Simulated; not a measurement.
# Ir2LaIn3, r2SCAN: a self-consistent calculation at fixed positions

Program: an electronic-structure code (development build), plane waves with its own PAW datasets. The cell is a known structure type with other elements put in, then strained and with its atoms displaced. It was generated, and needn't be a real material.

## Input

Lengths are in Å, energies in eV and positions fractional. Keys for the starting density, mixing and convergence are left out.

```yaml
crystal:
  lattice:
    - [5.888863, 0.041316, -0.037923]
    - [-2.908651, 5.192344, 0.068815]
    - [-0.0291, 0.044173, 4.521646]
  atoms:
    - { symbol: Ir, position: [0.338168, 0.656996, 0.006827] }
    - { symbol: Ir, position: [0.670881, 0.32248, 0.956133] }
    - { symbol: La, position: [0.000236, 0.997531, 0.002648] }
    - { symbol: In, position: [0.51781, 0.998591, 0.498387] }
    - { symbol: In, position: [0.498097, 0.512717, 0.485036] }
    - { symbol: In, position: [0.019792, 0.516174, 0.494707] }
kpoints:
  mp_grid: { grid: [4, 4, 4], shift: [0.0, 0.5, 0.0] }
magnetization:
  spin_polarized: false
scf:
  occupations: { method: fermi_dirac }
  lower_state_search: "off"
hamiltonian:
  pseudopotentials: { kind: paw }
  xc: r2scan
basis:
  ecutwfc: 500
```

## Result

- Free energy: -46999.3634 eV per cell, -7833.2272 eV per atom (its zero depends on the PAW datasets)
- Energy extrapolated to zero smearing: -46999.2848 eV per cell
- Valence electrons: 84
- k-points at the start of the run: 32
- Spin: not polarised

Electrons near each atom are the smooth valence density's integral over a sphere (radii in Å: Ir 1.40, La 1.40, In 1.40). The spheres may overlap, only waves up to 11 Å⁻¹ are summed, and the values aren't ionic charges.

| Atom | Electrons |
|---|---|
| Ir 1 | 15.90 |
| Ir 2 | 15.83 |
| La 3 | 8.09 |
| In 4 | 11.59 |
| In 5 | 11.63 |
| In 6 | 11.59 |

Long-wave Fourier components of the smooth valence density, as its integral over the cell times exp(-iG·r), in electrons:

| h k l | d, Å | Re | Im |
|---|---|---|---|
| 0 1 0 | 5.212 | -17.1 | 1.21 |
| 1 0 0 | 5.158 | -17.4 | 0.15 |
| 1 -1 0 | 5.096 | -17.2 | 3.66 |
| 0 0 1 | 4.521 | 3.32 | 1.62 |
| 0 1 1 | 3.448 | 5.53 | -2.07 |
| 1 -1 -1 | 3.417 | -0.82 | 1.44 |
| 1 0 -1 | 3.403 | 5.31 | 0.82 |
| 1 0 1 | 3.397 | -1.04 | -0.55 |
| 0 1 -1 | 3.383 | -1.14 | -1.69 |
| 1 -1 1 | 3.347 | 5.21 | -2.67 |
| 1 1 0 | 3.011 | 16.5 | 2.78 |
| 1 -2 0 | 2.974 | 16.0 | -2.98 |
| 2 -1 0 | 2.944 | 15.6 | -3.84 |
| 0 2 0 | 2.606 | 14.0 | -3.30 |

This state isn't known to be the ground state.
